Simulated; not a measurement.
# Li5SmRuO2, PBE: a self-consistent calculation at fixed positions

Program: an electronic-structure code (development build), plane waves with its own PAW datasets. The cell is a known structure type with other elements put in, at an estimated volume. It was generated, and needn't be a real material.

## Input

Lengths are in Å, energies in eV and positions fractional. Keys for the starting density, mixing and convergence are left out.

```yaml
crystal:
  lattice:
    - [4.2500789, 0.0, 0.0]
    - [0.0, 4.2500789, 0.0]
    - [0.0, 0.0, 7.44644329]
  atoms:
    - { symbol: Li, position: [0.0, 0.0, 0.5] }
    - { symbol: Sm, position: [0.5, 0.5, 0.5] }
    - { symbol: Li, position: [0.0, 0.5, 0.2558] }
    - { symbol: Li, position: [0.5, 0.0, 0.2558] }
    - { symbol: Li, position: [0.0, 0.5, 0.7442] }
    - { symbol: Li, position: [0.5, 0.0, 0.7442] }
    - { symbol: Ru, position: [0.0, 0.0, 0.0] }
    - { symbol: O, position: [0.0, 0.0, 0.2187] }
    - { symbol: O, position: [0.0, 0.0, 0.7813] }
kpoints:
  mp_grid: { grid: [4, 4, 3], shift: [0.0, 0.0, 0.0] }
magnetization:
  spin_polarized: true
scf:
  occupations: { method: cold, width: 0.0251 }
hamiltonian:
  pseudopotentials: { kind: paw }
  xc: pbe
basis:
  ecutwfc: 420
```

## Result

- Free energy: -16276.1423 eV per cell, -1808.4603 eV per atom (its zero depends on the PAW datasets)
- Energy extrapolated to zero smearing: -16276.1419 eV per cell
- Valence electrons: 59
- k-points at the start of the run: 26 (the crystal's symmetry wasn't imposed)
- Spin: collinear
- Total spin moment of the cell: about 9.1 μB

Electrons near each atom are the smooth valence density's integral over a sphere (radii in Å: Li 1.40, Sm 1.40, Ru 1.40, O 0.95). The spheres may overlap, only waves up to 11 Å⁻¹ are summed, and the values aren't ionic charges. The spin moments are the program's own, from other spheres that don't overlap.

| Atom | Electrons | Spin moment, μB |
|---|---|---|
| Li 1 | 3.11 | 0.07 |
| Sm 2 | 14.02 | 6.08 |
| Li 3 | 2.93 | 0.05 |
| Li 4 | 2.93 | 0.05 |
| Li 5 | 2.93 | 0.05 |
| Li 6 | 2.93 | 0.05 |
| Ru 7 | 16.94 | 0.40 |
| O 8 | 5.92 | 0.06 |
| O 9 | 5.92 | 0.06 |

Long-wave Fourier components of the smooth valence density, as its integral over the cell times exp(-iG·r), in electrons:

| h k l | d, Å | Re | Im |
|---|---|---|---|
| 0 0 1 | 7.446 | -0.39 | 0.00 |
| 0 1 0 | 4.250 | 13.3 | 0.00 |
| 1 0 0 | 4.250 | 13.3 | 0.00 |
| 0 0 2 | 3.723 | 7.10 | 0.00 |
| 0 1 1 | 3.691 | 21.4 | 0.00 |
| 0 1 -1 | 3.691 | 21.4 | 0.00 |
| 1 0 1 | 3.691 | 21.4 | 0.00 |
| 1 0 -1 | 3.691 | 21.4 | 0.00 |
| 1 1 0 | 3.005 | 21.6 | 0.00 |
| 1 -1 0 | 3.005 | 21.6 | 0.00 |
| 0 1 2 | 2.801 | -5.25 | 0.00 |
| 0 1 -2 | 2.801 | -5.25 | 0.00 |
| 1 0 2 | 2.801 | -5.25 | 0.00 |
| 1 0 -2 | 2.801 | -5.25 | 0.00 |

This state isn't known to be the ground state. An open f shell has many self-consistent states, and a run often ends in a higher one.
